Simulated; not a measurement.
# SnAuLa, PBE: a self-consistent calculation at fixed positions

Program: an electronic-structure code (development build), plane waves with its own PAW datasets. The cell is a known structure type with other elements put in, at an estimated volume. It was generated, and needn't be a real material.

## Input

Lengths are in Å, energies in eV and positions fractional. Keys for the starting density, mixing and convergence are left out.

```yaml
crystal:
  lattice:
    - [0.0, 3.419919, 3.419919]
    - [3.419919, 0.0, 3.419919]
    - [3.419919, 3.419919, 0.0]
  atoms:
    - { symbol: Sn, position: [0.0, 0.0, 0.0] }
    - { symbol: Au, position: [0.25, 0.25, 0.25] }
    - { symbol: La, position: [0.5, 0.5, 0.5] }
kpoints:
  mp_grid: { grid: [5, 5, 5], shift: [0.0, 0.0, 0.0] }
magnetization:
  spin_polarized: false
scf:
  occupations: { method: fermi_dirac }
  lower_state_search: "off"
hamiltonian:
  pseudopotentials: { kind: paw }
  xc: pbe
basis:
  ecutwfc: 420
```

## Result

- Free energy: -25426.1203 eV per cell, -8475.3734 eV per atom (its zero depends on the PAW datasets)
- Energy extrapolated to zero smearing: -25426.1146 eV per cell
- Valence electrons: 44
- k-points at the start of the run: 10
- Spin: not polarised

Electrons near each atom are the smooth valence density's integral over a sphere (radii in Å: Sn 1.40, Au 1.40, La 1.40). The spheres may overlap, only waves up to 11 Å⁻¹ are summed, and the values aren't ionic charges.

| Atom | Electrons |
|---|---|
| Sn 1 | 12.29 |
| Au 2 | 18.00 |
| La 3 | 8.29 |

Long-wave Fourier components of the smooth valence density, as the integral over the cell of the density times exp(-iG·r), in electrons:

| h k l | d, Å | Re | Im |
|---|---|---|---|
| 0 0 1 | 3.949 | 4.12 | -14.3 |
| 0 1 0 | 3.949 | 4.12 | -14.3 |
| 1 0 0 | 3.949 | 4.12 | -14.3 |
| 1 1 1 | 3.949 | 4.12 | 14.3 |
| 0 1 1 | 3.420 | 0.96 | 0.00 |
| 1 0 1 | 3.420 | 0.96 | 0.00 |
| 1 1 0 | 3.420 | 0.96 | 0.00 |
| 0 1 -1 | 2.418 | 18.3 | 0.00 |
| 1 0 -1 | 2.418 | 18.3 | 0.00 |
| 1 1 2 | 2.418 | 18.3 | 0.00 |
| 1 2 1 | 2.418 | 18.3 | 0.00 |
| 1 -1 0 | 2.418 | 18.3 | 0.00 |
| 2 1 1 | 2.418 | 18.3 | 0.00 |
| 0 1 2 | 2.062 | 3.81 | 7.29 |

This state isn't known to be the ground state.
